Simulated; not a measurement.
# Cd7As8Na8, r2SCAN: a self-consistent calculation at fixed positions

Program: an electronic-structure code (development build), plane waves with its own PAW datasets. The cell is a crystal's, with a point defect. It was generated, and needn't be a real material.

## Input

Lengths are in Å, energies in eV and positions fractional. Keys for the starting density, mixing and convergence are left out.

```yaml
crystal:
  lattice:
    - [7.43082, 4.300944, -0.040291]
    - [-7.532369, 4.473016, 0.021185]
    - [-0.032637, -0.017187, 7.868686]
  atoms:
    - { symbol: Cd, position: [0.550971, 0.187416, 0.081129] }
    - { symbol: Cd, position: [0.046346, 0.699741, 0.058568] }
    - { symbol: Cd, position: [0.183952, 0.0347, 0.572986] }
    - { symbol: Cd, position: [0.677995, 0.5354, 0.554766] }
    - { symbol: Cd, position: [0.287798, 0.462254, 0.401554] }
    - { symbol: Cd, position: [0.814523, 0.980385, 0.419842] }
    - { symbol: Cd, position: [0.469995, 0.789553, 0.92947] }
    - { symbol: As, position: [0.707246, 0.96962, 0.093568] }
    - { symbol: As, position: [0.241589, 0.519563, 0.112866] }
    - { symbol: As, position: [0.02693, 0.284539, 0.611439] }
    - { symbol: As, position: [0.523425, 0.770023, 0.619614] }
    - { symbol: As, position: [0.457519, 0.268018, 0.43315] }
    - { symbol: As, position: [0.980723, 0.740532, 0.42443] }
    - { symbol: As, position: [0.760887, 0.526312, 0.932671] }
    - { symbol: As, position: [0.201828, 0.985862, 0.882831] }
    - { symbol: Na, position: [0.596825, 0.119174, 0.667351] }
    - { symbol: Na, position: [0.101926, 0.617232, 0.702517] }
    - { symbol: Na, position: [0.15718, 0.118856, 0.148897] }
    - { symbol: Na, position: [0.593363, 0.601106, 0.144266] }
    - { symbol: Na, position: [0.353438, 0.368458, 0.835394] }
    - { symbol: Na, position: [0.876134, 0.873908, 0.85393] }
    - { symbol: Na, position: [0.864465, 0.367928, 0.360301] }
    - { symbol: Na, position: [0.380109, 0.873539, 0.32541] }
kpoints:
  mp_grid: { grid: [3, 3, 3], shift: [0.0, 0.5, 0.5] }
magnetization:
  spin_polarized: false
scf:
  occupations: { method: fermi_dirac }
  lower_state_search: "off"
hamiltonian:
  pseudopotentials: { kind: paw }
  xc: r2scan
basis:
  ecutwfc: 500
```

## Result

- Free energy: -108708.2881 eV per cell, -4726.4473 eV per atom (its zero depends on the PAW datasets)
- Energy extrapolated to zero smearing: -108708.1621 eV per cell
- Valence electrons: 332
- k-points at the start of the run: 14
- Spin: not polarised

Electrons near each atom are the smooth valence density's integral over a sphere (radii in Å: Cd 1.40, As 1.40, Na 1.40). The spheres may overlap, only waves up to 11 Å⁻¹ are summed, and the values aren't ionic charges.

| Atom | Electrons |
|---|---|
| Cd 1 | 18.64 |
| Cd 2 | 18.90 |
| Cd 3 | 18.93 |
| Cd 4 | 18.87 |
| Cd 5 | 18.90 |
| Cd 6 | 18.70 |
| Cd 7 | 19.05 |
| As 8 | 14.26 |
| As 9 | 14.18 |
| As 10 | 14.03 |
| As 11 | 14.11 |
| As 12 | 14.30 |
| As 13 | 14.12 |
| As 14 | 14.18 |
| As 15 | 14.25 |
| Na 16 | 8.29 |
| Na 17 | 8.33 |
| Na 18 | 8.37 |
| Na 19 | 8.49 |
| Na 20 | 8.28 |
| Na 21 | 8.48 |
| Na 22 | 8.32 |
| Na 23 | 8.29 |

Long-wave Fourier components of the smooth valence density, as its integral over the cell times exp(-iG·r), in electrons:

| h k l | d, Å | Re | Im |
|---|---|---|---|
| 0 0 1 | 7.868 | -12.2 | -6.33 |
| 0 1 0 | 7.645 | 2.32 | 23.5 |
| 1 0 0 | 7.492 | -15.3 | -9.17 |
| 1 -1 0 | 7.480 | 16.1 | -10.9 |
| 0 1 1 | 5.484 | -3.57 | 34.7 |
| 0 1 -1 | 5.482 | 14.9 | 19.3 |
| 1 0 -1 | 5.448 | -17.4 | -2.60 |
| 1 -1 -1 | 5.444 | -40.6 | -15.1 |
| 1 0 1 | 5.404 | -12.6 | -0.20 |
| 1 -1 1 | 5.399 | -20.3 | -1.76 |
| 1 1 0 | 4.386 | -8.32 | 17.4 |
| 1 -2 0 | 4.379 | 11.9 | 11.1 |
| 2 -1 0 | 4.293 | 7.10 | -25.8 |
| 0 0 2 | 3.934 | 72.9 | -10.8 |

This state isn't known to be the ground state.
